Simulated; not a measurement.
# Sb6KAgCs2, r2SCAN: a self-consistent calculation at fixed positions

Program: an electronic-structure code (development build), plane waves with its own PAW datasets. The cell is a known structure type with other elements put in, at an estimated volume. It was generated, and needn't be a real material.

## Input

Lengths are in Å, energies in eV and positions fractional. Keys for the starting density, mixing and convergence are left out.

```yaml
crystal:
  lattice:
    - [0.0, 5.289406, 5.289406]
    - [5.289406, 0.0, 5.289406]
    - [5.289406, 5.289406, 0.0]
  atoms:
    - { symbol: Sb, position: [0.77, 0.23, 0.23] }
    - { symbol: Sb, position: [0.23, 0.77, 0.23] }
    - { symbol: Sb, position: [0.23, 0.77, 0.77] }
    - { symbol: Sb, position: [0.77, 0.23, 0.77] }
    - { symbol: Sb, position: [0.23, 0.23, 0.77] }
    - { symbol: Sb, position: [0.77, 0.77, 0.23] }
    - { symbol: K, position: [0.5, 0.5, 0.5] }
    - { symbol: Ag, position: [0.0, 0.0, 0.0] }
    - { symbol: Cs, position: [0.25, 0.25, 0.25] }
    - { symbol: Cs, position: [0.75, 0.75, 0.75] }
kpoints:
  mp_grid: { grid: [3, 3, 3], shift: [0.0, 0.0, 0.0] }
magnetization:
  spin_polarized: false
scf:
  occupations: { method: methfessel_paxton, width: 0.0268 }
  lower_state_search: "off"
hamiltonian:
  pseudopotentials: { kind: paw }
  xc: r2scan
basis:
  ecutwfc: 500
```

## Result

- Free energy: -59507.2257 eV per cell, -5950.7226 eV per atom (its zero depends on the PAW datasets)
- Energy extrapolated to zero smearing: -59507.2251 eV per cell
- Valence electrons: 136
- k-points at the start of the run: 4
- Spin: not polarised

Electrons near each atom are the smooth valence density's integral over a sphere (radii in Å: Sb 1.40, K 1.40, Ag 1.40, Cs 1.40). The spheres may overlap, only waves up to 11 Å⁻¹ are summed, and the values aren't ionic charges.

| Atom | Electrons |
|---|---|
| Sb 1 | 13.15 |
| Sb 2 | 13.15 |
| Sb 3 | 13.15 |
| Sb 4 | 13.15 |
| Sb 5 | 13.15 |
| Sb 6 | 13.15 |
| K 7 | 8.19 |
| Ag 8 | 19.12 |
| Cs 9 | 6.74 |
| Cs 10 | 6.74 |

Long-wave Fourier components of the smooth valence density, as its integral over the cell times exp(-iG·r), in electrons:

| h k l | d, Å | Re | Im |
|---|---|---|---|
| 0 0 1 | 6.108 | 19.1 | 0.00 |
| 0 1 0 | 6.108 | 19.1 | 0.00 |
| 1 0 0 | 6.108 | 19.1 | 0.00 |
| 1 1 1 | 6.108 | 19.1 | 0.00 |
| 0 1 1 | 5.289 | 36.7 | 0.00 |
| 1 0 1 | 5.289 | 36.7 | 0.00 |
| 1 1 0 | 5.289 | 36.7 | 0.00 |
| 0 1 -1 | 3.740 | 9.31 | 0.00 |
| 1 0 -1 | 3.740 | 9.31 | 0.00 |
| 1 1 2 | 3.740 | 9.31 | 0.00 |
| 1 -1 0 | 3.740 | 9.31 | 0.00 |
| 1 2 1 | 3.740 | 9.31 | 0.00 |
| 2 1 1 | 3.740 | 9.31 | 0.00 |
| 0 1 2 | 3.190 | 5.67 | 0.00 |

This state isn't known to be the ground state.
